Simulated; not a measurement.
# Li4Zn2Si2Br8, r2SCAN: a self-consistent calculation at fixed positions

Program: an electronic-structure code (development build), plane waves with its own PAW datasets. The cell is a known structure type with other elements put in, then strained and with its atoms displaced. It was generated, and needn't be a real material.

## Input

Lengths are in Å, energies in eV and positions fractional. Keys for the starting density, mixing and convergence are left out.

```yaml
crystal:
  lattice:
    - [8.219466, -0.02044, -0.048541]
    - [-0.017424, 6.949599, -0.00905]
    - [-0.038447, -0.008409, 6.605247]
  atoms:
    - { symbol: Li, position: [0.23679, 0.343959, 0.975972] }
    - { symbol: Li, position: [0.23722, 0.680634, 0.505381] }
    - { symbol: Li, position: [0.76596, 0.32599, 0.018571] }
    - { symbol: Li, position: [0.763182, 0.671925, 0.495322] }
    - { symbol: Zn, position: [0.489135, 0.814411, 0.02742] }
    - { symbol: Zn, position: [0.014697, 0.167258, 0.502334] }
    - { symbol: Si, position: [0.990392, 0.789954, 0.048144] }
    - { symbol: Si, position: [0.491751, 0.171207, 0.51749] }
    - { symbol: Br, position: [0.212718, 0.694444, 0.891505] }
    - { symbol: Br, position: [0.28583, 0.309922, 0.366728] }
    - { symbol: Br, position: [0.777337, 0.686108, 0.914745] }
    - { symbol: Br, position: [0.712942, 0.295665, 0.406336] }
    - { symbol: Br, position: [0.011286, 0.123489, 0.91981] }
    - { symbol: Br, position: [0.51498, 0.846656, 0.429713] }
    - { symbol: Br, position: [0.476562, 0.170132, 0.869576] }
    - { symbol: Br, position: [0.006147, 0.852895, 0.330369] }
kpoints:
  mp_grid: { grid: [3, 3, 3], shift: [0.0, 0.0, 0.5] }
magnetization:
  spin_polarized: false
scf:
  occupations: { method: fermi_dirac, width: 0.1317 }
  lower_state_search: "off"
hamiltonian:
  pseudopotentials: { kind: paw }
  xc: r2scan
basis:
  ecutwfc: 500
```

## Result

- Free energy: -31092.2899 eV per cell, -1943.2681 eV per atom (its zero depends on the PAW datasets)
- Energy extrapolated to zero smearing: -31092.1758 eV per cell
- Valence electrons: 100
- k-points at the start of the run: 14
- Spin: not polarised

Electrons near each atom are the smooth valence density's integral over a sphere (radii in Å: Li 1.40, Zn 1.40, Si 1.40, Br 1.40). The spheres may overlap, only waves up to 11 Å⁻¹ are summed, and the values aren't ionic charges.

| Atom | Electrons |
|---|---|
| Li 1 | 2.81 |
| Li 2 | 2.57 |
| Li 3 | 2.54 |
| Li 4 | 2.58 |
| Zn 5 | 11.20 |
| Zn 6 | 11.22 |
| Si 7 | 4.58 |
| Si 8 | 3.93 |
| Br 9 | 6.32 |
| Br 10 | 6.31 |
| Br 11 | 6.37 |
| Br 12 | 6.32 |
| Br 13 | 6.20 |
| Br 14 | 6.26 |
| Br 15 | 6.24 |
| Br 16 | 6.56 |

Long-wave Fourier components of the smooth valence density, as its integral over the cell times exp(-iG·r), in electrons:

| h k l | d, Å | Re | Im |
|---|---|---|---|
| 1 0 0 | 8.219 | 0.63 | -2.81 |
| 0 1 0 | 6.949 | 12.9 | 0.96 |
| 0 0 1 | 6.605 | 1.65 | -3.52 |
| 1 -1 0 | 5.320 | 2.77 | 8.26 |
| 1 1 0 | 5.294 | 0.13 | -10.2 |
| 1 0 -1 | 5.178 | -10.2 | -1.18 |
| 1 0 1 | 5.119 | -7.97 | -0.89 |
| 0 1 -1 | 4.794 | -3.18 | 18.5 |
| 0 1 1 | 4.781 | -0.39 | 16.6 |
| 1 -1 -1 | 4.154 | -6.95 | 0.88 |
| 1 1 -1 | 4.150 | -5.78 | 1.45 |
| 1 -1 1 | 4.132 | -5.03 | -2.65 |
| 1 1 1 | 4.112 | -6.08 | -1.08 |
| 2 0 0 | 4.109 | 16.8 | -1.02 |

This state isn't known to be the ground state.
